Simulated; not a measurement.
# Sc2Au2Si2, r2SCAN: a self-consistent calculation at fixed positions

Program: an electronic-structure code (development build), plane waves with its own PAW datasets. The cell is strained, with displaced atoms. It was generated, and needn't be a real material.

## Input

Lengths are in Å, energies in eV and positions fractional. Keys for the starting density, mixing and convergence are left out.

```yaml
crystal:
  lattice:
    - [4.254143, 0.002958, -0.019045]
    - [-2.124509, 3.701119, 0.01602]
    - [-0.03076, 0.012118, 6.807535]
  atoms:
    - { symbol: Sc, position: [0.98905, 0.018016, 0.526958] }
    - { symbol: Au, position: [0.676452, 0.331365, 0.181095] }
    - { symbol: Au, position: [0.704122, 0.308766, 0.764907] }
    - { symbol: Sc, position: [0.037461, 0.042204, 0.01138] }
    - { symbol: Si, position: [0.33225, 0.598289, 0.310644] }
    - { symbol: Si, position: [0.256698, 0.660335, 0.70827] }
kpoints:
  mp_grid: { grid: [5, 5, 3], shift: [0.5, 0.0, 0.5] }
magnetization:
  spin_polarized: false
scf:
  occupations: { method: fermi_dirac }
  lower_state_search: "off"
hamiltonian:
  pseudopotentials: { kind: paw }
  xc: r2scan
basis:
  ecutwfc: 500
```

## Result

- Free energy: -31889.1983 eV per cell, -5314.8664 eV per atom (its zero depends on the PAW datasets)
- Energy extrapolated to zero smearing: -31889.1804 eV per cell
- Valence electrons: 68
- k-points at the start of the run: 38
- Spin: not polarised

Electrons near each atom are the smooth valence density's integral over a sphere (radii in Å: Sc 1.40, Au 1.40, Si 1.40). The spheres may overlap, only waves up to 11 Å⁻¹ are summed, and the values aren't ionic charges.

| Atom | Electrons |
|---|---|
| Sc 1 | 9.66 |
| Au 2 | 18.14 |
| Au 3 | 18.34 |
| Sc 4 | 9.59 |
| Si 5 | 3.45 |
| Si 6 | 4.02 |

Long-wave Fourier components of the smooth valence density, as the integral over the cell of the density times exp(-iG·r), in electrons:

| h k l | d, Å | Re | Im |
|---|---|---|---|
| 0 0 1 | 6.807 | 6.92 | 2.53 |
| 0 1 0 | 3.703 | 0.40 | -25.1 |
| 1 0 0 | 3.691 | 3.60 | 20.9 |
| 1 -1 0 | 3.686 | -5.54 | -15.4 |
| 0 0 2 | 3.404 | -9.97 | -10.6 |
| 0 1 1 | 3.257 | -1.18 | -5.23 |
| 1 -1 -1 | 3.255 | -1.88 | -3.01 |
| 1 0 -1 | 3.253 | -0.78 | 1.82 |
| 0 1 -1 | 3.248 | -3.82 | -9.30 |
| 1 0 1 | 3.236 | -4.29 | 7.40 |
| 1 -1 1 | 3.229 | -4.85 | -10.5 |
| 1 -1 -2 | 2.513 | 26.7 | 11.0 |
| 0 1 2 | 2.510 | 12.0 | 12.1 |
| 1 0 -2 | 2.510 | 10.9 | -14.9 |

This state isn't known to be the ground state.
